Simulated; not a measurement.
# NbCrF6, r2SCAN with spin-orbit coupling: a self-consistent calculation at fixed positions

Program: an electronic-structure code (development build), plane waves with its own PAW datasets. The cell is strained, with displaced atoms. It was generated, and needn't be a real material.

## Input

Lengths are in Å, energies in eV and positions fractional. Keys for the starting density, mixing and convergence are left out.

```yaml
crystal:
  lattice:
    - [0.001383, 5.487692, -0.010758]
    - [5.511564, 0.001383, -0.006166]
    - [2.761177, 2.752744, -4.209046]
  atoms:
    - { symbol: Nb, position: [0.975552, 0.991488, 0.024682], spin: 1, spin_axis: [0.48126, 0.47979, -0.73362] }
    - { symbol: Cr, position: [0.507522, 0.48764, 0.997768], spin: -3, spin_axis: [0.48126, 0.47979, -0.73362] }
    - { symbol: F, position: [0.23662, 0.240214, 0.996266] }
    - { symbol: F, position: [0.213007, 0.748838, 0.022052] }
    - { symbol: F, position: [0.770881, 0.754533, 0.981649] }
    - { symbol: F, position: [0.750191, 0.25694, 0.009602] }
    - { symbol: F, position: [0.173684, 0.193859, 0.592472] }
    - { symbol: F, position: [0.767899, 0.797631, 0.438926] }
kpoints:
  mp_grid: { grid: [4, 4, 4], shift: [0.0, 0.5, 0.0] }
magnetization:
  noncollinear: true
  spin_orbit: true
scf:
  occupations: { method: cold, width: 0.0292 }
hamiltonian:
  pseudopotentials: { kind: paw_fr }
  xc: r2scan
basis:
  ecutwfc: 500
```

## Result

- Free energy: -12803.3094 eV per cell, -1600.4137 eV per atom (its zero depends on the PAW datasets)
- Energy extrapolated to zero smearing: -12803.3091 eV per cell
- Valence electrons: 69
- k-points at the start of the run: 64
- Spin: spinor wavefunctions
- Total spin moment of the cell: about (-1.5, -1.5, 2.3) μB

Electrons near each atom are the smooth valence density's integral over a sphere (radii in Å: Nb 1.40, Cr 1.40, F 0.96). The spheres may overlap, only waves up to 11 Å⁻¹ are summed, and the values aren't ionic charges. The spin moments are the program's own, under a smooth weight round each atom that overlaps its neighbours', so an atom can show some of a neighbour's spin and they needn't add up to the total.

| Atom | Electrons | Spin moment (x, y, z), μB |
|---|---|---|
| Nb 1 | 13.23 | 0.27, 0.27, -0.41 |
| Cr 2 | 13.38 | -1.63, -1.62, 2.48 |
| F 3 | 6.85 | -0.02, -0.02, 0.03 |
| F 4 | 6.83 | 0.01, 0.01, -0.02 |
| F 5 | 6.84 | -0.03, -0.03, 0.04 |
| F 6 | 6.88 | -0.08, -0.08, 0.12 |
| F 7 | 6.83 | -0.01, -0.01, 0.02 |
| F 8 | 6.89 | -0.02, -0.02, 0.03 |

Long-wave Fourier components of the smooth valence density, as its integral over the cell times exp(-iG·r), in electrons:

| h k l | d, Å | Re | Im |
|---|---|---|---|
| 0 1 1 | 4.613 | 0.04 | -2.06 |
| 0 1 0 | 4.604 | 2.25 | -0.29 |
| 1 0 1 | 4.603 | 2.03 | 0.67 |
| 1 0 0 | 4.586 | 4.32 | 2.70 |
| 0 0 1 | 4.201 | 33.5 | -0.46 |
| 1 1 1 | 3.890 | 30.9 | 1.47 |
| 1 -1 0 | 3.888 | 31.0 | -0.72 |
| 1 1 2 | 2.860 | 5.34 | -2.76 |
| 1 -1 1 | 2.855 | 6.04 | -1.96 |
| 1 -1 -1 | 2.852 | 6.05 | -5.73 |
| 1 1 0 | 2.848 | 6.69 | 0.88 |
| 0 2 1 | 2.756 | 4.36 | 1.12 |
| 2 0 1 | 2.744 | 4.35 | 1.34 |
| 0 1 2 | 2.499 | -8.59 | -1.49 |

This state isn't known to be the ground state.
